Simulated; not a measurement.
# Ir3Hf, PBE: a self-consistent calculation at fixed positions

Program: an electronic-structure code (development build), plane waves with its own PAW datasets. The cell matches entry 1537853 of the Crystallography Open Database, at 1.026 times its volume per atom.

## Input

Lengths are in Å, energies in eV and positions fractional. Keys for the starting density, mixing and convergence are left out.

```yaml
crystal:
  lattice:
    - [3.9693, 0.0, 0.0]
    - [0.0, 3.9693, 0.0]
    - [0.0, 0.0, 3.9693]
  atoms:
    - { symbol: Ir, position: [0.0, 0.5, 0.5] }
    - { symbol: Ir, position: [0.5, 0.0, 0.5] }
    - { symbol: Ir, position: [0.5, 0.5, 0.0] }
    - { symbol: Hf, position: [0.0, 0.0, 0.0] }
kpoints:
  mp_grid: { grid: [5, 5, 5], shift: [0.5, 0.5, 0.5] }
magnetization:
  spin_polarized: false
scf:
  occupations: { method: fermi_dirac }
  lower_state_search: "off"
hamiltonian:
  pseudopotentials: { kind: paw }
  xc: pbe
basis:
  ecutwfc: 420
```

## Result

- Free energy: -51530.3785 eV per cell, -12882.5946 eV per atom (its zero depends on the PAW datasets)
- Energy extrapolated to zero smearing: -51530.3147 eV per cell
- Valence electrons: 77
- k-points at the start of the run: 10
- Spin: not polarised

Electrons near each atom are the smooth valence density's integral over a sphere (radii in Å: Ir 1.40, Hf 1.40). The spheres may overlap, only waves up to 11 Å⁻¹ are summed, and the values aren't ionic charges.

| Atom | Electrons |
|---|---|
| Ir 1 | 16.10 |
| Ir 2 | 16.10 |
| Ir 3 | 16.10 |
| Hf 4 | 24.28 |

Long-wave Fourier components of the smooth valence density, as its integral over the cell times exp(-iG·r), in electrons:

| h k l | d, Å | Re | Im |
|---|---|---|---|
| 0 0 1 | 3.969 | 7.92 | 0.00 |
| 0 1 0 | 3.969 | 7.92 | 0.00 |
| 1 0 0 | 3.969 | 7.92 | 0.00 |
| 0 1 1 | 2.807 | 7.33 | 0.00 |
| 0 1 -1 | 2.807 | 7.33 | 0.00 |
| 1 0 1 | 2.807 | 7.33 | 0.00 |
| 1 0 -1 | 2.807 | 7.33 | 0.00 |
| 1 1 0 | 2.807 | 7.33 | 0.00 |
| 1 -1 0 | 2.807 | 7.33 | 0.00 |
| 1 1 1 | 2.292 | 35.2 | 0.00 |
| 1 1 -1 | 2.292 | 35.2 | 0.00 |
| 1 -1 1 | 2.292 | 35.2 | 0.00 |
| 1 -1 -1 | 2.292 | 35.2 | 0.00 |
| 0 0 2 | 1.985 | 28.7 | 0.00 |

This state isn't known to be the ground state.
